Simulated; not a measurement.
# SF2, r2SCAN: a self-consistent calculation at fixed positions

Program: an electronic-structure code (development build), plane waves with its own PAW datasets. The system is an isolated atom, molecule or cluster in a periodic box.

## Input

Lengths are in Å, energies in eV and positions fractional. Keys for the starting density, mixing and convergence are left out.

```yaml
crystal:
  lattice:
    - [10.021128, 0.0, 0.0]
    - [0.0, 10.175115, 0.0]
    - [0.0, 0.0, 10.90963]
  atoms:
    - { symbol: S, position: [0.527027496, 0.560890891, 0.457920096] }
    - { symbol: F, position: [0.554143409, 0.49749797, 0.590454884] }
    - { symbol: F, position: [0.445856591, 0.439109109, 0.409545116] }
kpoints:
  mp_grid: { grid: [1, 1, 1], shift: [0.0, 0.0, 0.0] }
magnetization:
  spin_polarized: false
scf:
  occupations: { method: fixed }
  lower_state_search: "off"
hamiltonian:
  pseudopotentials: { kind: paw }
  xc: r2scan
basis:
  ecutwfc: 500
```

## Result

- Free energy: -2522.5651 eV per cell, -840.8550 eV per atom (its zero depends on the PAW datasets)
- Valence electrons: 20
- k-points at the start of the run: 1
- Spin: not polarised

Electrons near each atom are the smooth valence density's integral over a sphere (radii in Å: S 1.32, F 0.96). The spheres may overlap, only waves up to 11 Å⁻¹ are summed, and the values aren't ionic charges.

| Atom | Electrons |
|---|---|
| S 1 | 6.55 |
| F 2 | 6.78 |
| F 3 | 6.81 |

Long-wave Fourier components of the smooth valence density, as its integral over the cell times exp(-iG·r), in electrons:

| h k l | d, Å | Re | Im |
|---|---|---|---|
| 0 0 1 | 10.910 | -16.9 | -1.42 |
| 0 1 0 | 10.175 | -18.3 | -0.68 |
| 1 0 0 | 10.021 | -18.3 | 0.91 |
| 0 1 1 | 7.441 | 14.7 | 1.34 |
| 0 1 -1 | 7.441 | 16.3 | -0.57 |
| 1 0 1 | 7.380 | 13.3 | 0.47 |
| 1 0 -1 | 7.380 | 17.7 | -2.07 |
| 1 1 0 | 7.140 | 15.7 | -0.33 |
| 1 -1 0 | 7.140 | 17.8 | -1.61 |
| 1 1 1 | 5.974 | -10.4 | 0.19 |
| 1 1 -1 | 5.974 | -16.1 | 0.78 |
| 1 -1 1 | 5.974 | -13.8 | -0.18 |
| 1 -1 -1 | 5.974 | -16.3 | 2.62 |
| 0 0 2 | 5.455 | 9.30 | 2.28 |

This state isn't known to be the ground state.
